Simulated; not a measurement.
# O16S4Cd4, r2SCAN: a self-consistent calculation at fixed positions

Program: an electronic-structure code (development build), plane waves with its own PAW datasets. The cell is strained, with displaced atoms. It was generated, and needn't be a real material.

## Input

Lengths are in Å, energies in eV and positions fractional. Keys for the starting density, mixing and convergence are left out.

```yaml
crystal:
  lattice:
    - [4.709775, -0.201875, -6.683832]
    - [0.001005, 4.753629, 0.145993]
    - [4.616643, 0.203876, 6.617109]
  atoms:
    - { symbol: O, position: [0.196484, 0.666331, 0.189522] }
    - { symbol: O, position: [0.669016, 0.652552, 0.673831] }
    - { symbol: O, position: [0.070614, 0.174668, 0.570549] }
    - { symbol: O, position: [0.566595, 0.175654, 0.051848] }
    - { symbol: S, position: [0.333568, 0.727576, 0.343286] }
    - { symbol: S, position: [0.829953, 0.736189, 0.829706] }
    - { symbol: S, position: [0.411607, 0.252391, 0.915327] }
    - { symbol: S, position: [0.921265, 0.21523, 0.422195] }
    - { symbol: O, position: [0.354641, 0.022292, 0.349405] }
    - { symbol: O, position: [0.854857, 0.048804, 0.855726] }
    - { symbol: O, position: [0.399964, 0.540675, 0.897732] }
    - { symbol: O, position: [0.911848, 0.550652, 0.413137] }
    - { symbol: Cd, position: [0.066713, 0.272726, 0.081742] }
    - { symbol: Cd, position: [0.575272, 0.272671, 0.581858] }
    - { symbol: Cd, position: [0.188896, 0.735106, 0.678273] }
    - { symbol: Cd, position: [0.687293, 0.754667, 0.180493] }
    - { symbol: O, position: [0.319263, 0.589447, 0.501534] }
    - { symbol: O, position: [0.812721, 0.6118, 0.997522] }
    - { symbol: O, position: [0.495638, 0.578234, 0.312247] }
    - { symbol: O, position: [0.997919, 0.604979, 0.817969] }
    - { symbol: O, position: [0.257226, 0.081966, 0.933989] }
    - { symbol: O, position: [0.765416, 0.103608, 0.427983] }
    - { symbol: O, position: [0.433138, 0.10091, 0.749445] }
    - { symbol: O, position: [0.93759, 0.08687, 0.261036] }
kpoints:
  mp_grid: { grid: [3, 4, 3], shift: [0.0, 0.0, 0.5] }
magnetization:
  spin_polarized: false
scf:
  occupations: { method: fermi_dirac, width: 0.0622 }
  lower_state_search: "off"
hamiltonian:
  pseudopotentials: { kind: paw }
  xc: r2scan
basis:
  ecutwfc: 500
```

## Result

- Free energy: -45785.0946 eV per cell, -1907.7123 eV per atom (its zero depends on the PAW datasets)
- Energy extrapolated to zero smearing: -45785.0946 eV per cell
- Valence electrons: 200
- k-points at the start of the run: 19
- Spin: not polarised

Electrons near each atom are the smooth valence density's integral over a sphere (radii in Å: O 0.95, S 1.32, Cd 1.40). The spheres may overlap, only waves up to 11 Å⁻¹ are summed, and the values aren't ionic charges.

| Atom | Electrons |
|---|---|
| O 1 | 6.12 |
| O 2 | 5.92 |
| O 3 | 6.08 |
| O 4 | 6.06 |
| S 5 | 10.58 |
| S 6 | 9.24 |
| S 7 | 10.31 |
| S 8 | 10.50 |
| O 9 | 6.06 |
| O 10 | 5.90 |
| O 11 | 6.12 |
| O 12 | 5.81 |
| Cd 13 | 18.52 |
| Cd 14 | 18.67 |
| Cd 15 | 18.54 |
| Cd 16 | 18.50 |
| O 17 | 6.04 |
| O 18 | 5.95 |
| O 19 | 5.80 |
| O 20 | 5.84 |
| O 21 | 5.90 |
| O 22 | 6.13 |
| O 23 | 5.84 |
| O 24 | 5.95 |

Long-wave Fourier components of the smooth valence density, as the integral over the cell of the density times exp(-iG·r), in electrons:

| h k l | d, Å | Re | Im |
|---|---|---|---|
| 1 0 0 | 7.684 | -0.31 | -0.45 |
| 0 0 1 | 7.582 | -1.26 | 0.86 |
| 1 0 -1 | 6.641 | -1.09 | 5.25 |
| 0 1 0 | 4.747 | -6.37 | 0.67 |
| 1 0 1 | 4.663 | 28.4 | -2.56 |
| 1 -1 0 | 4.102 | 0.25 | 2.39 |
| 0 1 1 | 4.090 | 2.87 | -2.53 |
| 2 0 -1 | 4.021 | -1.21 | 0.49 |
| 1 -1 -1 | 3.979 | -10.3 | 26.3 |
| 1 0 -2 | 3.978 | 0.93 | 0.79 |
| 1 1 0 | 3.978 | 2.83 | 1.76 |
| 0 1 -1 | 3.960 | 0.46 | 2.19 |
| 2 0 0 | 3.842 | -1.17 | -13.8 |
| 0 0 2 | 3.791 | -1.89 | -18.7 |

This state isn't known to be the ground state.
